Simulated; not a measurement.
# Cd2Au2Se4Cs2, a composed functional: a self-consistent calculation at fixed positions

Program: an electronic-structure code (development build), plane waves with its own PAW datasets. The cell is a known structure type with other elements put in, at an estimated volume, with no exact symmetry. It was generated, and needn't be a real material.

## Input

Lengths are in Å, energies in eV and positions fractional. Keys for the starting density, mixing and convergence are left out.

```yaml
crystal:
  lattice:
    - [6.66539007, -0.09938978, 0.00665524]
    - [3.4387905, -7.22574081, -0.04321317]
    - [-0.0061024, -0.03998088, -6.12960028]
  atoms:
    - { symbol: Cd, position: [0.73021, 0.01925, 0.507615] }
    - { symbol: Cd, position: [0.252083, 0.97787, 0.515385] }
    - { symbol: Au, position: [0.523885, 0.970358, 0.995934] }
    - { symbol: Au, position: [0.018079, 0.011092, 0.995037] }
    - { symbol: Se, position: [0.630644, 0.776848, 0.706092] }
    - { symbol: Se, position: [0.896002, 0.228741, 0.693352] }
    - { symbol: Se, position: [0.386753, 0.232989, 0.281282] }
    - { symbol: Se, position: [0.100219, 0.780035, 0.273229] }
    - { symbol: Cs, position: [0.244665, 0.495784, 0.778595] }
    - { symbol: Cs, position: [0.743648, 0.479198, 0.254233] }
kpoints:
  mp_grid: { grid: [3, 3, 3], shift: [0.0, 0.0, 0.5] }
magnetization:
  spin_polarized: false
scf:
  occupations: { method: fermi_dirac, width: 0.0534 }
  lower_state_search: "off"
hamiltonian:
  pseudopotentials: { kind: paw }
  xc: { exchange: pbe, correlation: lda }
basis:
  ecutwfc: 420
```

## Result

- Free energy: -76606.9547 eV per cell, -7660.6955 eV per atom (its zero depends on the PAW datasets)
- Energy extrapolated to zero smearing: -76606.9547 eV per cell
- Valence electrons: 160
- k-points at the start of the run: 14
- Spin: not polarised

Electrons near each atom are the smooth valence density's integral over a sphere (radii in Å: Cd 1.40, Au 1.40, Se 1.40, Cs 1.40). The spheres may overlap, only waves up to 11 Å⁻¹ are summed, and the values aren't ionic charges.

| Atom | Electrons |
|---|---|
| Cd 1 | 18.83 |
| Cd 2 | 18.78 |
| Au 3 | 17.97 |
| Au 4 | 17.97 |
| Se 5 | 15.34 |
| Se 6 | 15.24 |
| Se 7 | 15.11 |
| Se 8 | 15.18 |
| Cs 9 | 6.71 |
| Cs 10 | 6.71 |

Long-wave Fourier components of the smooth valence density, as its integral over the cell times exp(-iG·r), in electrons:

| h k l | d, Å | Re | Im |
|---|---|---|---|
| 0 1 0 | 7.173 | 65.5 | 0.92 |
| 0 0 1 | 6.129 | -15.0 | 2.31 |
| 1 1 0 | 6.113 | 0.80 | -1.78 |
| 1 0 0 | 5.976 | -0.05 | 1.85 |
| 0 1 1 | 4.690 | -6.14 | 6.49 |
| 0 1 -1 | 4.630 | -4.04 | -0.01 |
| 1 1 1 | 4.336 | 22.3 | -3.08 |
| 1 1 -1 | 4.321 | -26.4 | 2.57 |
| 1 0 -1 | 4.295 | 23.6 | -3.81 |
| 1 0 1 | 4.263 | -20.5 | -2.24 |
| 1 2 0 | 3.941 | 3.12 | -7.26 |
| 1 -1 0 | 3.832 | -2.58 | 2.93 |
| 0 2 0 | 3.587 | 16.2 | 7.52 |
| 2 1 0 | 3.332 | 49.6 | -10.9 |

This state isn't known to be the ground state.
